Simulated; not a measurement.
# Ca8Cl7F8, a composed functional: a self-consistent calculation at fixed positions

Program: an electronic-structure code (development build), plane waves with its own PAW datasets. The cell is a crystal's, with a point defect. It was generated, and needn't be a real material.

## Input

Lengths are in Å, energies in eV and positions fractional. Keys for the starting density, mixing and convergence are left out.

```yaml
crystal:
  lattice:
    - [7.851341, 0.072966, 0.015506]
    - [0.072966, 7.787646, -0.49821]
    - [0.013575, -0.436158, 6.948909]
  atoms:
    - { symbol: Ca, position: [0.132413, 0.12511, 0.208458] }
    - { symbol: Ca, position: [0.124971, 0.617058, 0.195921] }
    - { symbol: Ca, position: [0.606601, 0.122585, 0.207145] }
    - { symbol: Ca, position: [0.619162, 0.623277, 0.187257] }
    - { symbol: Ca, position: [0.386838, 0.376208, 0.804812] }
    - { symbol: Ca, position: [0.369312, 0.880499, 0.803541] }
    - { symbol: Ca, position: [0.868379, 0.381077, 0.78427] }
    - { symbol: Ca, position: [0.883128, 0.883755, 0.803326] }
    - { symbol: Cl, position: [0.121236, 0.11379, 0.643231] }
    - { symbol: Cl, position: [0.137632, 0.637506, 0.641443] }
    - { symbol: Cl, position: [0.611125, 0.637662, 0.660582] }
    - { symbol: Cl, position: [0.369162, 0.373215, 0.347117] }
    - { symbol: Cl, position: [0.361853, 0.884483, 0.348301] }
    - { symbol: Cl, position: [0.865421, 0.376738, 0.392298] }
    - { symbol: Cl, position: [0.858615, 0.880045, 0.3609] }
    - { symbol: F, position: [0.376634, 0.141962, 0.002297] }
    - { symbol: F, position: [0.385529, 0.627953, 0.999107] }
    - { symbol: F, position: [0.866907, 0.146381, 0.010437] }
    - { symbol: F, position: [0.87873, 0.631088, 0.011458] }
    - { symbol: F, position: [0.115537, 0.368022, 0.994458] }
    - { symbol: F, position: [0.127088, 0.87338, 0.998337] }
    - { symbol: F, position: [0.624649, 0.379122, 0.99029] }
    - { symbol: F, position: [0.621613, 0.864128, 0.007568] }
kpoints:
  mp_grid: { grid: [3, 3, 3], shift: [0.5, 0.0, 0.5] }
magnetization:
  spin_polarized: false
scf:
  occupations: { method: fermi_dirac }
  lower_state_search: "off"
hamiltonian:
  pseudopotentials: { kind: paw }
  xc: { exchange: r2scan, correlation: pbesol }
basis:
  ecutwfc: 500
```

## Result

- Free energy: -28752.1870 eV per cell, -1250.0951 eV per atom (its zero depends on the PAW datasets)
- Energy extrapolated to zero smearing: -28752.1239 eV per cell
- Valence electrons: 185
- k-points at the start of the run: 14
- Spin: not polarised

Electrons near each atom are the smooth valence density's integral over a sphere (radii in Å: Ca 1.40, Cl 1.28, F 0.96). The spheres may overlap, only waves up to 11 Å⁻¹ are summed, and the values aren't ionic charges.

| Atom | Electrons |
|---|---|
| Ca 1 | 8.35 |
| Ca 2 | 8.36 |
| Ca 3 | 8.37 |
| Ca 4 | 8.43 |
| Ca 5 | 8.39 |
| Ca 6 | 8.39 |
| Ca 7 | 8.35 |
| Ca 8 | 8.33 |
| Cl 9 | 6.30 |
| Cl 10 | 6.30 |
| Cl 11 | 6.31 |
| Cl 12 | 6.31 |
| Cl 13 | 6.31 |
| Cl 14 | 6.29 |
| Cl 15 | 6.28 |
| F 16 | 6.78 |
| F 17 | 6.79 |
| F 18 | 6.75 |
| F 19 | 6.77 |
| F 20 | 6.77 |
| F 21 | 6.78 |
| F 22 | 6.79 |
| F 23 | 6.77 |

Long-wave Fourier components of the smooth valence density, as the integral over the cell of the density times exp(-iG·r), in electrons:

| h k l | d, Å | Re | Im |
|---|---|---|---|
| 1 0 0 | 7.850 | 1.87 | -5.36 |
| 0 1 0 | 7.740 | -4.26 | 3.97 |
| 0 0 1 | 6.907 | 47.9 | -4.29 |
| 1 1 0 | 5.565 | 1.41 | -7.36 |
| 0 1 -1 | 5.511 | 3.82 | 3.22 |
| 1 -1 0 | 5.460 | 5.76 | -1.90 |
| 1 0 1 | 5.200 | -3.52 | 5.71 |
| 1 0 -1 | 5.171 | -6.74 | -2.04 |
| 0 1 1 | 4.858 | -3.15 | -4.99 |
| 1 1 -1 | 4.530 | -6.21 | -1.95 |
| 1 -1 1 | 4.491 | -0.02 | 2.78 |
| 1 1 1 | 4.161 | 4.83 | 6.97 |
| 1 -1 -1 | 4.101 | -1.15 | -3.89 |
| 2 0 0 | 3.925 | 1.16 | 4.65 |

This state isn't known to be the ground state.
